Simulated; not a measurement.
# GaMn2, a composed functional: a self-consistent calculation at fixed positions

Program: an electronic-structure code (development build), plane waves with its own PAW datasets. The cell is a known structure type with other elements put in, then strained and with its atoms displaced. It was generated, and needn't be a real material.

## Input

Lengths are in Å, energies in eV and positions fractional. Keys for the starting density, mixing and convergence are left out.

```yaml
crystal:
  lattice:
    - [0.034546, 3.042582, 3.00083]
    - [3.058116, -0.075048, 3.110424]
    - [3.028509, 3.122569, -0.045441]
  atoms:
    - { symbol: Ga, position: [0.036743, 0.9631, 0.018437] }
    - { symbol: Mn, position: [0.235424, 0.210845, 0.315076] }
    - { symbol: Mn, position: [0.727012, 0.787463, 0.739812] }
kpoints:
  mp_grid: { grid: [4, 3, 3], shift: [0, 0, 0] }
magnetization:
  spin_polarized: false
scf:
  occupations: { method: fermi_dirac }
hamiltonian:
  pseudopotentials: { kind: paw }
  xc: { preset: r2scan0, exx: 0.058 }
basis:
  ecutwfc: 500
```

## Result

The hybrid ran on the mesh above. Its free energy and density were then corrected to a 5×5×5 mesh, by adding the change that an r2SCAN run showed between the two meshes.

- Free energy: -11590.7629 eV per cell, -3863.5876 eV per atom (its zero depends on the PAW datasets)
- Valence electrons: 43
- k-points at the start of the run: 19
- Spin: not polarised

Electrons near each atom are the smooth valence density's integral over a sphere (radii in Å: Ga 1.40, Mn 1.40). The spheres may overlap, only waves up to 11 Å⁻¹ are summed, and the values aren't ionic charges.

| Atom | Electrons |
|---|---|
| Ga 1 | 12.23 |
| Mn 2 | 14.08 |
| Mn 3 | 14.13 |

Long-wave Fourier components of the smooth valence density, as its integral over the cell times exp(-iG·r), in electrons:

| h k l | d, Å | Re | Im |
|---|---|---|---|
| 0 1 0 | 3.631 | 15.3 | 2.34 |
| 0 0 1 | 3.583 | 4.49 | -0.20 |
| 1 1 1 | 3.517 | 10.3 | -1.17 |
| 1 0 0 | 3.464 | 8.89 | -2.33 |
| 1 0 1 | 3.117 | -11.6 | -2.07 |
| 1 1 0 | 3.075 | -11.1 | -2.53 |
| 0 1 1 | 3.026 | -11.4 | 4.54 |
| 0 1 -1 | 2.246 | 21.6 | 5.17 |
| 1 2 1 | 2.180 | 23.2 | 0.16 |
| 1 1 2 | 2.174 | 22.5 | -5.12 |
| 1 -1 0 | 2.168 | 22.0 | -1.55 |
| 2 1 1 | 2.136 | 22.8 | -1.35 |
| 1 0 -1 | 2.134 | 22.1 | 3.64 |
| 1 -1 1 | 1.901 | -1.37 | -3.26 |

This state isn't known to be the ground state.
